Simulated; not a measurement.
# SiCa, PBE: a self-consistent calculation at fixed positions

Program: an electronic-structure code (development build), plane waves with its own PAW datasets. The system is an isolated atom, molecule or cluster in a periodic box.

## Input

Lengths are in Å, energies in eV and positions fractional. Keys for the starting density, mixing and convergence are left out.

```yaml
crystal:
  lattice:
    - [8.9777, 0.0, 0.0]
    - [0.0, 7.766923, 0.0]
    - [0.0, 0.0, 8.396764]
  atoms:
    - { symbol: Si, position: [0.062871, 0.971866, 0.160036] }
    - { symbol: Ca, position: [0.648455, 0.825242, 0.249645] }
kpoints:
  mp_grid: { grid: [1, 1, 1], shift: [0.0, 0.0, 0.0] }
magnetization:
  spin_polarized: false
scf:
  occupations: { method: fermi_dirac }
  lower_state_search: "off"
hamiltonian:
  pseudopotentials: { kind: paw }
  xc: pbe
basis:
  ecutwfc: 420
```

## Result

- Free energy: -2446.6379 eV per cell, -1223.3190 eV per atom (its zero depends on the PAW datasets)
- Energy extrapolated to zero smearing: -2446.4556 eV per cell
- Valence electrons: 14
- k-points at the start of the run: 1
- Spin: not polarised

Electrons near each atom are the smooth valence density's integral over a sphere (radii in Å: Si 1.40, Ca 1.40). The spheres may overlap, only waves up to 11 Å⁻¹ are summed, and the values aren't ionic charges.

| Atom | Electrons |
|---|---|
| Si 1 | 2.58 |
| Ca 2 | 8.19 |

Long-wave Fourier components of the smooth valence density, as its integral over the cell times exp(-iG·r), in electrons:

| h k l | d, Å | Re | Im |
|---|---|---|---|
| 1 0 0 | 8.978 | -1.98 | 5.82 |
| 0 0 1 | 8.397 | 1.87 | -11.7 |
| 0 1 0 | 7.767 | 7.24 | 8.26 |
| 1 0 1 | 6.133 | 7.00 | 1.91 |
| 1 0 -1 | 6.133 | -4.14 | -3.02 |
| 1 1 0 | 5.874 | -5.03 | -1.79 |
| 1 -1 0 | 5.874 | 5.95 | 5.57 |
| 0 1 1 | 5.702 | 8.92 | -5.65 |
| 0 1 -1 | 5.702 | -5.94 | 6.23 |
| 1 1 1 | 4.813 | -0.34 | 5.02 |
| 1 1 -1 | 4.813 | 2.75 | -5.52 |
| 1 -1 1 | 4.813 | 6.58 | -5.64 |
| 1 -1 -1 | 4.813 | -4.41 | 4.32 |
| 2 0 0 | 4.489 | -0.73 | -8.06 |

This state isn't known to be the ground state.
